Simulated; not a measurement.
# Zn6Br4, PBE: a self-consistent calculation at fixed positions

Program: an electronic-structure code (development build), plane waves with its own PAW datasets. The cell is a slab in vacuum. It was generated, and needn't be a real material.

## Input

Lengths are in Å, energies in eV and positions fractional. Keys for the starting density, mixing and convergence are left out.

```yaml
crystal:
  lattice:
    - [6.007601, 0.0, 0.0]
    - [0.095772, 5.985329, 0.0]
    - [0.0, 0.0, 16.348055]
  atoms:
    - { symbol: Zn, position: [0.507352, 0.988566, 0.223295] }
    - { symbol: Zn, position: [0.979432, 0.991833, 0.233056] }
    - { symbol: Zn, position: [0.479845, 0.495106, 0.050285] }
    - { symbol: Zn, position: [0.485825, 0.00768, 0.041782] }
    - { symbol: Zn, position: [0.010866, 0.48715, 0.044696] }
    - { symbol: Zn, position: [0.991282, 0.486365, 0.219039] }
    - { symbol: Br, position: [0.225901, 0.254064, 0.126891] }
    - { symbol: Br, position: [0.749616, 0.258601, 0.320693] }
    - { symbol: Br, position: [0.265326, 0.761443, 0.320328] }
    - { symbol: Br, position: [0.758974, 0.751312, 0.133922] }
kpoints:
  mp_grid: { grid: [3, 3, 1], shift: [0.5, 0.0, 0.0] }
magnetization:
  spin_polarized: false
scf:
  occupations: { method: fermi_dirac }
  lower_state_search: "off"
hamiltonian:
  pseudopotentials: { kind: paw }
  xc: pbe
basis:
  ecutwfc: 420
```

## Result

- Free energy: -31043.4899 eV per cell, -3104.3490 eV per atom (its zero depends on the PAW datasets)
- Energy extrapolated to zero smearing: -31043.4043 eV per cell
- Valence electrons: 100
- k-points at the start of the run: 5
- Spin: not polarised

Electrons near each atom are the smooth valence density's integral over a sphere (radii in Å: Zn 1.40, Br 1.40). The spheres may overlap, only waves up to 11 Å⁻¹ are summed, and the values aren't ionic charges.

| Atom | Electrons |
|---|---|
| Zn 1 | 11.15 |
| Zn 2 | 11.17 |
| Zn 3 | 11.09 |
| Zn 4 | 11.03 |
| Zn 5 | 11.20 |
| Zn 6 | 11.17 |
| Br 7 | 6.30 |
| Br 8 | 6.08 |
| Br 9 | 6.06 |
| Br 10 | 6.24 |

Long-wave Fourier components of the smooth valence density, as its integral over the cell times exp(-iG·r), in electrons:

| h k l | d, Å | Re | Im |
|---|---|---|---|
| 0 0 1 | 16.348 | 42.9 | -67.0 |
| 0 0 2 | 8.174 | -12.2 | -31.3 |
| 1 0 0 | 6.007 | 0.51 | -0.51 |
| 0 1 0 | 5.985 | -0.02 | -1.29 |
| 1 0 1 | 5.638 | -5.96 | -10.3 |
| 1 0 -1 | 5.638 | -9.45 | 4.93 |
| 0 1 1 | 5.620 | -9.21 | -8.90 |
| 0 1 -1 | 5.620 | -9.39 | 5.40 |
| 0 0 3 | 5.449 | 8.66 | -0.07 |
| 1 0 2 | 4.840 | -18.7 | -3.44 |
| 1 0 -2 | 4.840 | -16.9 | -6.70 |
| 0 1 2 | 4.829 | -19.2 | 2.60 |
| 0 1 -2 | 4.829 | -17.4 | -6.97 |
| 1 1 0 | 4.274 | -19.5 | -0.08 |

This state isn't known to be the ground state.
